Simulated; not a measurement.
# C3NSH5, r2SCAN: a self-consistent calculation at fixed positions

Program: an electronic-structure code (development build), plane waves with its own PAW datasets. The system is an isolated atom, molecule or cluster in a periodic box.

## Input

Lengths are in Å, energies in eV and positions fractional. Keys for the starting density, mixing and convergence are left out.

```yaml
crystal:
  lattice:
    - [14.235478, 0.0, 0.0]
    - [0.0, 13.2881, 0.0]
    - [0.0, 0.0, 11.832254]
  atoms:
    - { symbol: C, position: [0.441701901, 0.556743279, 0.47173727] }
    - { symbol: "N", position: [0.534717628, 0.58096514, 0.492920556] }
    - { symbol: C, position: [0.599846727, 0.489416079, 0.503169623] }
    - { symbol: S, position: [0.512928463, 0.383878058, 0.472825597] }
    - { symbol: C, position: [0.413799769, 0.45229825, 0.465219087] }
    - { symbol: H, position: [0.380359039, 0.616121942, 0.470997584] }
    - { symbol: H, position: [0.533665419, 0.605562112, 0.568889435] }
    - { symbol: H, position: [0.641669214, 0.497556182, 0.431110565] }
    - { symbol: H, position: [0.626721367, 0.479728154, 0.567300895] }
    - { symbol: H, position: [0.358330786, 0.428543162, 0.446590164] }
kpoints:
  mp_grid: { grid: [1, 1, 1], shift: [0.0, 0.0, 0.0] }
magnetization:
  spin_polarized: false
scf:
  occupations: { method: fermi_dirac }
  lower_state_search: "off"
hamiltonian:
  pseudopotentials: { kind: paw }
  xc: r2scan
basis:
  ecutwfc: 500
```

## Result

- Free energy: -2120.9823 eV per cell, -212.0982 eV per atom (its zero depends on the PAW datasets)
- Energy extrapolated to zero smearing: -2120.9823 eV per cell
- Valence electrons: 28
- k-points at the start of the run: 1
- Spin: not polarised

Electrons near each atom are the smooth valence density's integral over a sphere (radii in Å: C 1.06, N 1.02, S 1.32, H 0.66). The spheres may overlap, only waves up to 11 Å⁻¹ are summed, and the values aren't ionic charges.

| Atom | Electrons |
|---|---|
| C 1 | 4.56 |
| N 2 | 5.57 |
| C 3 | 4.71 |
| S 4 | 5.79 |
| C 5 | 4.69 |
| H 6 | 0.77 |
| H 7 | 1.10 |
| H 8 | 0.95 |
| H 9 | 1.24 |
| H 10 | 1.18 |

Long-wave Fourier components of the smooth valence density, as its integral over the cell times exp(-iG·r), in electrons:

| h k l | d, Å | Re | Im |
|---|---|---|---|
| 1 0 0 | 14.236 | -24.4 | 0.61 |
| 0 1 0 | 13.288 | -24.0 | -0.90 |
| 0 0 1 | 11.832 | -26.4 | -2.83 |
| 1 1 0 | 9.714 | 20.7 | 0.08 |
| 1 -1 0 | 9.714 | 20.8 | -1.40 |
| 1 0 1 | 9.099 | 22.1 | 1.84 |
| 1 0 -1 | 9.099 | 23.9 | -3.02 |
| 0 1 1 | 8.837 | 22.0 | 3.09 |
| 0 1 -1 | 8.837 | 23.3 | -1.67 |
| 1 1 1 | 7.508 | -18.1 | -1.95 |
| 1 1 -1 | 7.508 | -20.9 | 2.08 |
| 1 -1 1 | 7.508 | -19.4 | -0.83 |
| 1 -1 -1 | 7.508 | -19.9 | 3.26 |
| 2 0 0 | 7.118 | 15.5 | -0.94 |

This state isn't known to be the ground state.
